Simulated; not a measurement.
# Re2Ag2Br2O2, PBE: a self-consistent calculation at fixed positions

Program: an electronic-structure code (development build), plane waves with its own PAW datasets. The cell is a known structure type with other elements put in, then strained and with its atoms displaced. It was generated, and needn't be a real material.

## Input

Lengths are in Å, energies in eV and positions fractional. Keys for the starting density, mixing and convergence are left out.

```yaml
crystal:
  lattice:
    - [3.735582, -0.006808, -0.021767]
    - [-0.006808, 3.862358, 0.068265]
    - [-0.060527, 0.189825, 10.860482]
  atoms:
    - { symbol: Re, position: [0.22748, 0.247671, 0.895363] }
    - { symbol: Re, position: [0.758627, 0.746224, 0.108485] }
    - { symbol: Ag, position: [0.263378, 0.26841, 0.351049] }
    - { symbol: Ag, position: [0.746082, 0.769208, 0.655475] }
    - { symbol: Br, position: [0.239191, 0.250956, 0.602711] }
    - { symbol: Br, position: [0.758946, 0.743167, 0.395705] }
    - { symbol: O, position: [0.771256, 0.24655, 0.996545] }
    - { symbol: O, position: [0.279427, 0.768609, 0.00576] }
kpoints:
  mp_grid: { grid: [5, 5, 2], shift: [0.5, 0.5, 0.5] }
magnetization:
  spin_polarized: false
scf:
  occupations: { method: fermi_dirac, width: 0.0267 }
  lower_state_search: "off"
hamiltonian:
  pseudopotentials: { kind: paw }
  xc: pbe
basis:
  ecutwfc: 420
```

## Result

- Free energy: -43608.0648 eV per cell, -5451.0081 eV per atom (its zero depends on the PAW datasets)
- Energy extrapolated to zero smearing: -43608.0461 eV per cell
- Valence electrons: 94
- k-points at the start of the run: 25
- Spin: not polarised

Electrons near each atom are the smooth valence density's integral over a sphere (radii in Å: Re 1.40, Ag 1.40, Br 1.40, O 0.95). The spheres may overlap, only waves up to 11 Å⁻¹ are summed, and the values aren't ionic charges.

| Atom | Electrons |
|---|---|
| Re 1 | 13.22 |
| Re 2 | 13.18 |
| Ag 3 | 17.98 |
| Ag 4 | 17.95 |
| Br 5 | 6.14 |
| Br 6 | 6.14 |
| O 7 | 5.58 |
| O 8 | 5.57 |

Long-wave Fourier components of the smooth valence density, as its integral over the cell times exp(-iG·r), in electrons:

| h k l | d, Å | Re | Im |
|---|---|---|---|
| 0 0 1 | 10.855 | 2.46 | 0.03 |
| 0 0 2 | 5.428 | 8.17 | 0.18 |
| 0 1 0 | 3.861 | 0.49 | -0.06 |
| 1 0 0 | 3.735 | 0.60 | 0.16 |
| 0 1 1 | 3.678 | -5.47 | 3.41 |
| 0 0 3 | 3.618 | 31.5 | -1.57 |
| 0 1 -1 | 3.598 | 7.09 | -2.72 |
| 1 0 -1 | 3.545 | 8.82 | -0.85 |
| 1 0 1 | 3.520 | -5.35 | 1.70 |
| 0 1 2 | 3.199 | 36.3 | -4.27 |
| 0 1 -2 | 3.095 | -34.7 | 1.21 |
| 1 0 -2 | 3.093 | -33.5 | -1.46 |
| 1 0 2 | 3.061 | 34.6 | -1.35 |
| 0 0 4 | 2.714 | -26.9 | 1.79 |

This state isn't known to be the ground state.
